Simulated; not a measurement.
# Ni4Se8, PBE: a self-consistent calculation at fixed positions

Program: an electronic-structure code (development build), plane waves with its own PAW datasets. The cell is a known structure type with other elements put in, then strained and with its atoms displaced. It was generated, and needn't be a real material.

## Input

Lengths are in Å, energies in eV and positions fractional. Keys for the starting density, mixing and convergence are left out.

```yaml
crystal:
  lattice:
    - [5.691402, 0.130342, 0.005741]
    - [0.130342, 5.815585, -0.041406]
    - [0.005741, -0.041406, 5.732748]
  atoms:
    - { symbol: Ni, position: [0.013104, 0.006742, 0.004725] }
    - { symbol: Ni, position: [0.486362, 0.007858, 0.501567] }
    - { symbol: Ni, position: [0.492536, 0.491661, 0.001635] }
    - { symbol: Ni, position: [0.993955, 0.494367, 0.510515] }
    - { symbol: Se, position: [0.376827, 0.379144, 0.371365] }
    - { symbol: Se, position: [0.117448, 0.620198, 0.882534] }
    - { symbol: Se, position: [0.870197, 0.117052, 0.621116] }
    - { symbol: Se, position: [0.622204, 0.885674, 0.115442] }
    - { symbol: Se, position: [0.608071, 0.622186, 0.617199] }
    - { symbol: Se, position: [0.890649, 0.379919, 0.116494] }
    - { symbol: Se, position: [0.112596, 0.901085, 0.377351] }
    - { symbol: Se, position: [0.38567, 0.11219, 0.87783] }
kpoints:
  mp_grid: { grid: [3, 3, 3], shift: [0.0, 0.5, 0.5] }
magnetization:
  spin_polarized: false
scf:
  occupations: { method: fermi_dirac }
  lower_state_search: "off"
hamiltonian:
  pseudopotentials: { kind: paw }
  xc: pbe
basis:
  ecutwfc: 420
```

## Result

- Free energy: -67113.0759 eV per cell, -5592.7563 eV per atom (its zero depends on the PAW datasets)
- Energy extrapolated to zero smearing: -67112.9415 eV per cell
- Valence electrons: 200
- k-points at the start of the run: 14
- Spin: not polarised

Electrons near each atom are the smooth valence density's integral over a sphere (radii in Å: Ni 1.38, Se 1.40). The spheres may overlap, only waves up to 11 Å⁻¹ are summed, and the values aren't ionic charges.

| Atom | Electrons |
|---|---|
| Ni 1 | 18.09 |
| Ni 2 | 18.08 |
| Ni 3 | 17.98 |
| Ni 4 | 17.91 |
| Se 5 | 15.21 |
| Se 6 | 15.22 |
| Se 7 | 15.25 |
| Se 8 | 15.20 |
| Se 9 | 15.17 |
| Se 10 | 15.20 |
| Se 11 | 15.26 |
| Se 12 | 15.29 |

Long-wave Fourier components of the smooth valence density, as its integral over the cell times exp(-iG·r), in electrons:

| h k l | d, Å | Re | Im |
|---|---|---|---|
| 0 1 0 | 5.811 | 2.35 | -3.98 |
| 0 0 1 | 5.732 | 1.12 | 0.27 |
| 1 0 0 | 5.687 | -0.09 | -2.84 |
| 1 1 0 | 4.160 | -0.79 | -1.54 |
| 0 1 -1 | 4.111 | 0.90 | 1.52 |
| 0 1 1 | 4.052 | -2.33 | -0.49 |
| 1 0 1 | 4.042 | -0.34 | -2.57 |
| 1 0 -1 | 4.032 | 2.02 | -0.50 |
| 1 -1 0 | 3.975 | 0.46 | -0.40 |
| 1 1 -1 | 3.380 | 20.5 | 3.16 |
| 1 1 1 | 3.353 | 20.1 | 1.03 |
| 1 -1 1 | 3.284 | 19.2 | -3.65 |
| 1 -1 -1 | 3.249 | 19.4 | 5.52 |
| 0 2 0 | 2.905 | 63.2 | -0.58 |

This state isn't known to be the ground state.
